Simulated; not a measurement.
# In2LiNi, PBE: a self-consistent calculation at fixed positions

Program: an electronic-structure code (development build), plane waves with its own PAW datasets. The cell is a known structure type with other elements put in, then strained and with its atoms displaced. It was generated, and needn't be a real material.

## Input

Lengths are in Å, energies in eV and positions fractional. Keys for the starting density, mixing and convergence are left out.

```yaml
crystal:
  lattice:
    - [0.029273, 3.224869, 3.223919]
    - [3.156957, 0.033229, 3.219963]
    - [3.167418, 3.231375, 0.022768]
  atoms:
    - { symbol: In, position: [0.232219, 0.281629, 0.240638], spin: 0.0 }
    - { symbol: In, position: [0.759496, 0.738138, 0.75552], spin: 0.0 }
    - { symbol: Li, position: [0.971428, 0.005192, 0.998754], spin: 0.0 }
    - { symbol: Ni, position: [0.514008, 0.502083, 0.480271], spin: 2.0 }
kpoints:
  mp_grid: { grid: [5, 5, 5], shift: [0.0, 0.5, 0.5] }
magnetization:
  spin_polarized: true
scf:
  occupations: { method: gaussian, width: 0.0307 }
hamiltonian:
  pseudopotentials: { kind: paw }
  xc: pbe
basis:
  ecutwfc: 420
```

## Result

- Free energy: -17240.8798 eV per cell, -4310.2200 eV per atom (its zero depends on the PAW datasets)
- Energy extrapolated to zero smearing: -17240.8792 eV per cell
- Valence electrons: 47
- k-points at the start of the run: 63
- Spin: collinear, with every site's spin moment under 0.01 μB

Electrons near each atom are the smooth valence density's integral over a sphere (radii in Å: In 1.40, Li 1.40, Ni 1.38). The spheres may overlap, only waves up to 11 Å⁻¹ are summed, and the values aren't ionic charges.

| Atom | Electrons |
|---|---|
| In 1 | 11.58 |
| In 2 | 11.58 |
| Li 3 | 3.00 |
| Ni 4 | 17.57 |

Long-wave Fourier components of the smooth valence density, as its integral over the cell times exp(-iG·r), in electrons:

| h k l | d, Å | Re | Im |
|---|---|---|---|
| 1 1 1 | 3.716 | -12.8 | -0.01 |
| 0 0 1 | 3.681 | -11.8 | -1.82 |
| 1 0 0 | 3.670 | -11.2 | 1.74 |
| 0 1 0 | 3.665 | -15.2 | 0.27 |
| 1 0 1 | 3.211 | 0.13 | 0.27 |
| 1 1 0 | 3.210 | -0.04 | -0.56 |
| 0 1 1 | 3.147 | 0.12 | 2.29 |
| 2 1 1 | 2.280 | 24.2 | -0.21 |
| 1 1 2 | 2.262 | 24.0 | 1.80 |
| 0 1 -1 | 2.261 | 23.9 | -2.45 |
| 1 2 1 | 2.254 | 24.0 | -0.64 |
| 1 0 -1 | 2.241 | 23.7 | -1.98 |
| 1 -1 0 | 2.234 | 23.5 | 0.41 |
| 2 1 2 | 1.945 | -7.66 | -0.09 |

This state isn't known to be the ground state.
